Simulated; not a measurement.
# Sb4Pr2, r2SCAN: a self-consistent calculation at fixed positions

Program: an electronic-structure code (development build), plane waves with its own PAW datasets. The cell is a known structure type with other elements put in, at an estimated volume. It was generated, and needn't be a real material.

## Input

Lengths are in Å, energies in eV and positions fractional. Keys for the starting density, mixing and convergence are left out.

```yaml
crystal:
  lattice:
    - [4.960544, 0.0, 0.0]
    - [-2.480272, 4.295959, 0.0]
    - [0.0, 0.0, 7.84623]
  atoms:
    - { symbol: Sb, position: [0.3333, 0.6667, 0.456] }
    - { symbol: Sb, position: [0.6666, 0.3333, 0.956] }
    - { symbol: Sb, position: [0.3333, 0.6667, 0.044] }
    - { symbol: Sb, position: [0.6667, 0.3334, 0.544] }
    - { symbol: Pr, position: [0.0, 0.0, 0.25] }
    - { symbol: Pr, position: [0.0, 0.0, 0.75] }
kpoints:
  mp_grid: { grid: [4, 4, 3], shift: [0.0, 0.0, 0.5] }
magnetization:
  spin_polarized: false
scf:
  occupations: { method: fermi_dirac }
  lower_state_search: standard
hamiltonian:
  pseudopotentials: { kind: paw }
  xc: r2scan
basis:
  ecutwfc: 500
```

## Result

- Free energy: -39893.8880 eV per cell, -6648.9813 eV per atom (its zero depends on the PAW datasets)
- Energy extrapolated to zero smearing: -39893.5497 eV per cell
- Valence electrons: 86
- k-points at the start of the run: 17
- Spin: not polarised

Electrons near each atom are the smooth valence density's integral over a sphere (radii in Å: Sb 1.40, Pr 1.40). The spheres may overlap, only waves up to 11 Å⁻¹ are summed, and the values aren't ionic charges.

| Atom | Electrons |
|---|---|
| Sb 1 | 13.19 |
| Sb 2 | 13.19 |
| Sb 3 | 13.19 |
| Sb 4 | 13.19 |
| Pr 5 | 10.41 |
| Pr 6 | 10.41 |

Long-wave Fourier components of the smooth valence density, as its integral over the cell times exp(-iG·r), in electrons:

| h k l | d, Å | Re | Im |
|---|---|---|---|
| 0 1 0 | 4.296 | -6.12 | 0.00 |
| 1 0 0 | 4.296 | -6.12 | 0.00 |
| 1 -1 0 | 4.296 | -6.12 | -0.01 |
| 0 0 2 | 3.923 | 21.4 | 0.00 |
| 0 1 1 | 3.768 | 9.89 | -0.01 |
| 0 1 -1 | 3.768 | -9.88 | 0.00 |
| 1 0 1 | 3.768 | -9.89 | -0.01 |
| 1 0 -1 | 3.768 | 9.88 | 0.00 |
| 1 -1 1 | 3.768 | 9.88 | 0.00 |
| 1 -1 -1 | 3.768 | -9.88 | 0.00 |
| 0 1 2 | 2.897 | -25.2 | 0.01 |
| 0 1 -2 | 2.897 | -25.2 | -0.01 |
| 1 0 2 | 2.897 | -25.2 | -0.01 |
| 1 0 -2 | 2.897 | -25.2 | 0.01 |

This state isn't known to be the ground state.
